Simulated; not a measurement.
# SrCoO3, PBE +U: a self-consistent calculation at fixed positions

Program: an electronic-structure code (development build), plane waves with its own PAW datasets. The cell is strained, with displaced atoms. It was generated, and needn't be a real material.

## Input

Lengths are in Å, energies in eV and positions fractional. Keys for the starting density, mixing and convergence are left out.

```yaml
crystal:
  lattice:
    - [3.810482, -0.007414, 0.00344]
    - [-0.007414, 3.823698, -0.015494]
    - [0.00344, -0.015494, 3.816676]
  atoms:
    - { symbol: Sr, position: [0.014959, 0.983588, 0.999012] }
    - { symbol: Co, position: [0.509148, 0.515756, 0.493457], spin: 3.0 }
    - { symbol: O, position: [0.497339, 0.496956, 0.995569] }
    - { symbol: O, position: [0.018445, 0.493331, 0.496604] }
    - { symbol: O, position: [0.488669, 0.998684, 0.494691] }
kpoints:
  mp_grid: { grid: [5, 5, 5], shift: [0.0, 0.0, 0.5] }
magnetization:
  spin_polarized: true
scf:
  occupations: { method: fermi_dirac }
  lower_state_search: full
hamiltonian:
  pseudopotentials: { kind: paw }
  xc: pbe
  hubbard:
    projectors: all-electron-ortho-atomic
    sites:
      - { species: Co, l: d, u_eff: 3.97 }
      - { species: O, l: p, u_eff: 0.0 }
    v: [{ species: [Co, O], l: [d, p], v: 0.81, r_cut: 2.218 }]
basis:
  ecutwfc: 420
```

## Result

- Free energy: -10371.6386 eV per cell, -2074.3277 eV per atom (its zero depends on the PAW datasets)
- Energy extrapolated to zero smearing: -10371.6171 eV per cell
- Valence electrons: 45
- k-points at the start of the run: 63
- Spin: collinear
- Total spin moment of the cell: about 2.4 μB

Electrons near each atom are the smooth valence density's integral over a sphere (radii in Å: Sr 1.40, Co 1.39, O 0.95). The spheres may overlap, only waves up to 11 Å⁻¹ are summed, and the values aren't ionic charges. The spin moments are the program's own, from other spheres that don't overlap.

| Atom | Electrons | Spin moment, μB |
|---|---|---|
| Sr 1 | 8.11 | 0.01 |
| Co 2 | 17.70 | 1.96 |
| O 3 | 5.65 | 0.13 |
| O 4 | 5.66 | 0.07 |
| O 5 | 5.66 | 0.01 |

Long-wave Fourier components of the smooth valence density, as the integral over the cell of the density times exp(-iG·r), in electrons:

| h k l | d, Å | Re | Im |
|---|---|---|---|
| 0 1 0 | 3.824 | -12.7 | 1.71 |
| 0 0 1 | 3.817 | -12.7 | -0.66 |
| 1 0 0 | 3.811 | -12.8 | -0.81 |
| 0 1 -1 | 2.712 | 11.4 | -1.02 |
| 1 -1 0 | 2.704 | 11.5 | 0.08 |
| 1 0 1 | 2.699 | 11.6 | 0.10 |
| 1 0 -1 | 2.694 | 11.4 | -0.78 |
| 1 1 0 | 2.694 | 11.4 | -1.68 |
| 0 1 1 | 2.690 | 11.5 | -0.35 |
| 1 -1 1 | 2.214 | 2.83 | -1.46 |
| 1 1 -1 | 2.205 | 3.06 | 1.90 |
| 1 -1 -1 | 2.199 | 2.73 | -1.20 |
| 1 1 1 | 2.196 | 2.84 | 1.66 |
| 0 2 0 | 1.912 | 19.3 | -1.00 |

This state isn't known to be the ground state.
